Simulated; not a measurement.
# Cu4Ta2Se8K2, LDA: a self-consistent calculation at fixed positions

Program: an electronic-structure code (development build), plane waves with its own PAW datasets. The cell is a known structure type with other elements put in, at an estimated volume. It was generated, and needn't be a real material.

## Input

Lengths are in Å, energies in eV and positions fractional. Keys for the starting density, mixing and convergence are left out.

```yaml
crystal:
  lattice:
    - [-7.688546, 0.0, 0.0]
    - [0.0, 0.0, 5.640971]
    - [0.0, 9.353874, 2.820486]
  atoms:
    - { symbol: Cu, position: [0.75, 0.80683, 0.21514] }
    - { symbol: Cu, position: [0.25, 0.02197, 0.78486] }
    - { symbol: Ta, position: [0.75, 0.29605, 0.22026] }
    - { symbol: Ta, position: [0.25, 0.51631, 0.77974] }
    - { symbol: Se, position: [0.75, 0.43802, 0.42476] }
    - { symbol: Se, position: [0.25, 0.86278, 0.57524] }
    - { symbol: K, position: [0.75, 0.83527, 0.63326] }
    - { symbol: K, position: [0.25, 0.46853, 0.36674] }
    - { symbol: Se, position: [0.75, 0.64392, 0.0073] }
    - { symbol: Se, position: [0.25, 0.65122, 0.9927] }
    - { symbol: Cu, position: [0.0, 0.3881, 0.0] }
    - { symbol: Cu, position: [0.5, 0.3881, 0.0] }
    - { symbol: Se, position: [0.00584, 0.04716, 0.21884] }
    - { symbol: Se, position: [0.99416, 0.266, 0.78116] }
    - { symbol: Se, position: [0.49416, 0.04716, 0.21884] }
    - { symbol: Se, position: [0.50584, 0.266, 0.78116] }
kpoints:
  mp_grid: { grid: [3, 4, 2], shift: [0.0, 0.5, 0.5] }
magnetization:
  spin_polarized: false
scf:
  occupations: { method: methfessel_paxton, width: 0.0629 }
  lower_state_search: "off"
hamiltonian:
  pseudopotentials: { kind: paw }
  xc: lda
basis:
  ecutwfc: 420
```

## Result

- Free energy: -91657.5465 eV per cell, -5728.5967 eV per atom (its zero depends on the PAW datasets)
- Energy extrapolated to zero smearing: -91657.5465 eV per cell
- Valence electrons: 248
- k-points at the start of the run: 8
- Spin: not polarised

Electrons near each atom are the smooth valence density's integral over a sphere (radii in Å: Cu 1.40, Ta 1.40, Se 1.40, K 1.40). The spheres may overlap, only waves up to 11 Å⁻¹ are summed, and the values aren't ionic charges.

| Atom | Electrons |
|---|---|
| Cu 1 | 18.75 |
| Cu 2 | 18.75 |
| Ta 3 | 11.46 |
| Ta 4 | 11.46 |
| Se 5 | 15.15 |
| Se 6 | 15.15 |
| K 7 | 7.80 |
| K 8 | 7.80 |
| Se 9 | 15.20 |
| Se 10 | 15.20 |
| Cu 11 | 18.76 |
| Cu 12 | 18.76 |
| Se 13 | 15.15 |
| Se 14 | 15.15 |
| Se 15 | 15.15 |
| Se 16 | 15.15 |

Long-wave Fourier components of the smooth valence density, as its integral over the cell times exp(-iG·r), in electrons:

| h k l | d, Å | Re | Im |
|---|---|---|---|
| 0 0 1 | 9.354 | 53.4 | 0.00 |
| 1 0 1 | 5.940 | 56.6 | 0.00 |
| 1 0 -1 | 5.940 | -56.6 | 0.00 |
| 0 1 0 | 5.401 | -16.3 | -21.0 |
| 0 1 1 | 5.401 | -16.3 | -21.0 |
| 0 0 2 | 4.677 | -23.0 | 0.00 |
| 1 1 0 | 4.419 | 1.12 | -16.8 |
| 1 -1 0 | 4.419 | -1.12 | -16.8 |
| 1 1 1 | 4.419 | -1.12 | 16.8 |
| 1 -1 -1 | 4.419 | 1.12 | 16.8 |
| 0 1 -1 | 4.183 | -42.3 | -6.33 |
| 0 1 2 | 4.183 | -42.3 | -6.33 |
| 1 0 2 | 3.996 | 13.2 | 0.00 |
| 1 0 -2 | 3.996 | -13.2 | 0.00 |

This state isn't known to be the ground state.
